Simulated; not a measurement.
# As4Se4, r2SCAN: a self-consistent calculation at fixed positions

Program: an electronic-structure code (development build), plane waves with its own PAW datasets. The cell is a known structure type with other elements put in, at an estimated volume. It was generated, and needn't be a real material.

## Input

Lengths are in Å, energies in eV and positions fractional. Keys for the starting density, mixing and convergence are left out.

```yaml
crystal:
  lattice:
    - [2.007734, 3.477494, 0.0]
    - [-2.007734, 3.477494, 0.0]
    - [0.0, 0.0, 13.531574]
  atoms:
    - { symbol: As, position: [0.0, 0.0, 0.0] }
    - { symbol: As, position: [0.0, 0.0, 0.5] }
    - { symbol: As, position: [0.3333, 0.3334, 0.75] }
    - { symbol: As, position: [0.6666, 0.6667, 0.25] }
    - { symbol: Se, position: [0.3333, 0.3334, 0.125] }
    - { symbol: Se, position: [0.6666, 0.6667, 0.625] }
    - { symbol: Se, position: [0.3333, 0.3334, 0.375] }
    - { symbol: Se, position: [0.6667, 0.6667, 0.875] }
kpoints:
  mp_grid: { grid: [5, 5, 2], shift: [0.0, 0.0, 0.5] }
magnetization:
  spin_polarized: false
scf:
  occupations: { method: fermi_dirac, width: 0.0104 }
  lower_state_search: "off"
hamiltonian:
  pseudopotentials: { kind: paw }
  xc: r2scan
basis:
  ecutwfc: 500
```

## Result

- Free energy: -41368.3658 eV per cell, -5171.0457 eV per atom (its zero depends on the PAW datasets)
- Energy extrapolated to zero smearing: -41368.3644 eV per cell
- Valence electrons: 124
- k-points at the start of the run: 25
- Spin: not polarised

Electrons near each atom are the smooth valence density's integral over a sphere (radii in Å: As 1.40, Se 1.40). The spheres may overlap, only waves up to 11 Å⁻¹ are summed, and the values aren't ionic charges.

| Atom | Electrons |
|---|---|
| As 1 | 13.58 |
| As 2 | 13.58 |
| As 3 | 13.62 |
| As 4 | 13.62 |
| Se 5 | 14.79 |
| Se 6 | 14.79 |
| Se 7 | 14.79 |
| Se 8 | 14.79 |

Long-wave Fourier components of the smooth valence density, as its integral over the cell times exp(-iG·r), in electrons:

| h k l | d, Å | Re | Im |
|---|---|---|---|
| 0 0 2 | 6.766 | 0.03 | 0.00 |
| 0 1 0 | 3.478 | -12.8 | 0.01 |
| 1 0 0 | 3.478 | -12.8 | -0.01 |
| 1 1 0 | 3.478 | -12.8 | 0.00 |
| 0 0 4 | 3.383 | -3.66 | 0.00 |
| 0 1 1 | 3.368 | -9.93 | 0.00 |
| 0 1 -1 | 3.368 | 9.93 | 0.00 |
| 1 0 1 | 3.368 | -9.93 | 0.00 |
| 1 0 -1 | 3.368 | 9.93 | 0.00 |
| 1 1 1 | 3.368 | 9.93 | 0.00 |
| 1 1 -1 | 3.368 | -9.93 | 0.01 |
| 0 1 2 | 3.093 | 30.5 | 0.00 |
| 0 1 -2 | 3.093 | 30.5 | 0.00 |
| 1 0 2 | 3.093 | 30.5 | 0.01 |

This state isn't known to be the ground state.
